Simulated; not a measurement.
# Ge2Zr2S2, PBE: a self-consistent calculation at fixed positions

Program: an electronic-structure code (development build), plane waves with its own PAW datasets. The cell is a crystal's, with a point defect. It was generated, and needn't be a real material.

## Input

Lengths are in Å, energies in eV and positions fractional. Keys for the starting density, mixing and convergence are left out.

```yaml
crystal:
  lattice:
    - [3.718602, 0.043578, -0.009055]
    - [0.043578, 3.599178, 0.018183]
    - [-0.020066, 0.040294, 8.03826]
  atoms:
    - { symbol: Ge, position: [0.008415, 0.025961, 0.007154] }
    - { symbol: Zr, position: [0.495231, 0.480552, 0.00176] }
    - { symbol: Zr, position: [0.041086, 0.477258, 0.291484] }
    - { symbol: Ge, position: [0.461581, 0.022445, 0.711518] }
    - { symbol: S, position: [0.038615, 0.48055, 0.623418] }
    - { symbol: S, position: [0.545849, 0.002944, 0.382179] }
kpoints:
  mp_grid: { grid: [5, 5, 3], shift: [0.0, 0.5, 0.5] }
magnetization:
  spin_polarized: false
scf:
  occupations: { method: fermi_dirac }
  lower_state_search: "off"
hamiltonian:
  pseudopotentials: { kind: paw }
  xc: pbe
basis:
  ecutwfc: 420
```

## Result

- Free energy: -18764.3598 eV per cell, -3127.3933 eV per atom (its zero depends on the PAW datasets)
- Energy extrapolated to zero smearing: -18764.3174 eV per cell
- Valence electrons: 64
- k-points at the start of the run: 38
- Spin: not polarised

Electrons near each atom are the smooth valence density's integral over a sphere (radii in Å: Ge 1.40, Zr 1.40, S 1.32). The spheres may overlap, only waves up to 11 Å⁻¹ are summed, and the values aren't ionic charges.

| Atom | Electrons |
|---|---|
| Ge 1 | 13.47 |
| Zr 2 | 10.40 |
| Zr 3 | 10.14 |
| Ge 4 | 12.85 |
| S 5 | 5.35 |
| S 6 | 5.41 |

Long-wave Fourier components of the smooth valence density, as the integral over the cell of the density times exp(-iG·r), in electrons:

| h k l | d, Å | Re | Im |
|---|---|---|---|
| 0 0 1 | 8.038 | 10.2 | 1.81 |
| 0 0 2 | 4.019 | 2.95 | -2.57 |
| 1 0 0 | 3.718 | 0.16 | -5.06 |
| 0 1 0 | 3.598 | 6.80 | -5.65 |
| 1 0 -1 | 3.381 | 2.58 | 12.3 |
| 1 0 1 | 3.368 | 6.14 | -12.0 |
| 0 1 1 | 3.297 | 3.36 | 9.91 |
| 0 1 -1 | 3.272 | 2.20 | -13.1 |
| 1 0 -2 | 2.736 | 8.72 | 0.79 |
| 1 0 2 | 2.722 | 5.57 | 4.12 |
| 0 1 2 | 2.694 | -0.09 | -3.42 |
| 0 0 3 | 2.679 | 26.4 | -4.71 |
| 0 1 -2 | 2.667 | 1.06 | 2.72 |
| 1 1 0 | 2.617 | -4.13 | -0.61 |

This state isn't known to be the ground state.
